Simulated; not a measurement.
# Li9Al4, r2SCAN: a self-consistent calculation at fixed positions

Program: an electronic-structure code (development build), plane waves with its own PAW datasets. The cell is strained, with displaced atoms. It was generated, and needn't be a real material.

## Input

Lengths are in Å, energies in eV and positions fractional. Keys for the starting density, mixing and convergence are left out.

```yaml
crystal:
  lattice:
    - [0.035727, 4.509429, 0.031964]
    - [-8.008379, -2.280936, 5.122032]
    - [1.619279, 0.049838, 5.07484]
  atoms:
    - { symbol: Li, position: [0.783367, 0.493786, 0.910073] }
    - { symbol: Li, position: [0.236326, 0.424552, 0.146409] }
    - { symbol: Al, position: [0.803215, 0.679267, 0.232844] }
    - { symbol: Al, position: [0.172199, 0.33591, 0.747277] }
    - { symbol: Li, position: [0.927976, 0.805149, 0.64414] }
    - { symbol: Li, position: [0.11419, 0.173093, 0.356314] }
    - { symbol: Li, position: [0.556728, 0.112927, 0.727246] }
    - { symbol: Li, position: [0.441526, 0.892773, 0.360875] }
    - { symbol: Al, position: [0.596655, 0.171145, 0.067316] }
    - { symbol: Al, position: [0.411996, 0.767595, 0.904856] }
    - { symbol: Li, position: [0.751468, 0.359551, 0.545172] }
    - { symbol: Li, position: [0.334498, 0.658909, 0.544469] }
    - { symbol: Li, position: [0.956679, 0.992216, 0.967005] }
kpoints:
  mp_grid: { grid: [4, 2, 4], shift: [0.0, 0.0, 0.5] }
magnetization:
  spin_polarized: false
scf:
  occupations: { method: fermi_dirac }
  lower_state_search: "off"
hamiltonian:
  pseudopotentials: { kind: paw }
  xc: r2scan
basis:
  ecutwfc: 500
```

## Result

- Free energy: -4006.5834 eV per cell, -308.1987 eV per atom (its zero depends on the PAW datasets)
- Energy extrapolated to zero smearing: -4006.5191 eV per cell
- Valence electrons: 39
- k-points at the start of the run: 16
- Spin: not polarised

Electrons near each atom are the smooth valence density's integral over a sphere (radii in Å: Li 1.40, Al 1.40). The spheres may overlap, only waves up to 11 Å⁻¹ are summed, and the values aren't ionic charges.

| Atom | Electrons |
|---|---|
| Li 1 | 2.65 |
| Li 2 | 2.69 |
| Al 3 | 1.90 |
| Al 4 | 1.98 |
| Li 5 | 2.79 |
| Li 6 | 2.67 |
| Li 7 | 2.93 |
| Li 8 | 2.71 |
| Al 9 | 2.00 |
| Al 10 | 1.95 |
| Li 11 | 2.88 |
| Li 12 | 2.85 |
| Li 13 | 2.62 |

Long-wave Fourier components of the smooth valence density, as its integral over the cell times exp(-iG·r), in electrons:

| h k l | d, Å | Re | Im |
|---|---|---|---|
| 0 1 0 | 9.174 | -0.16 | -0.57 |
| 0 0 1 | 5.144 | -0.46 | 2.07 |
| 0 1 1 | 5.085 | -0.15 | -1.60 |
| 0 2 0 | 4.587 | -1.88 | 1.22 |
| 1 -1 0 | 4.389 | -1.31 | 0.91 |
| 1 0 0 | 4.367 | -0.08 | 0.54 |
| 0 1 -1 | 4.059 | 0.32 | -1.23 |
| 0 2 1 | 3.974 | 5.75 | -0.85 |
| 1 -2 0 | 3.648 | 1.05 | -0.25 |
| 1 1 0 | 3.611 | -0.09 | -0.75 |
| 1 0 1 | 3.472 | -2.27 | 1.62 |
| 1 -1 -1 | 3.410 | -0.48 | 1.69 |
| 1 -1 1 | 3.272 | 6.18 | -2.38 |
| 1 1 1 | 3.224 | -3.86 | 4.12 |

This state isn't known to be the ground state.
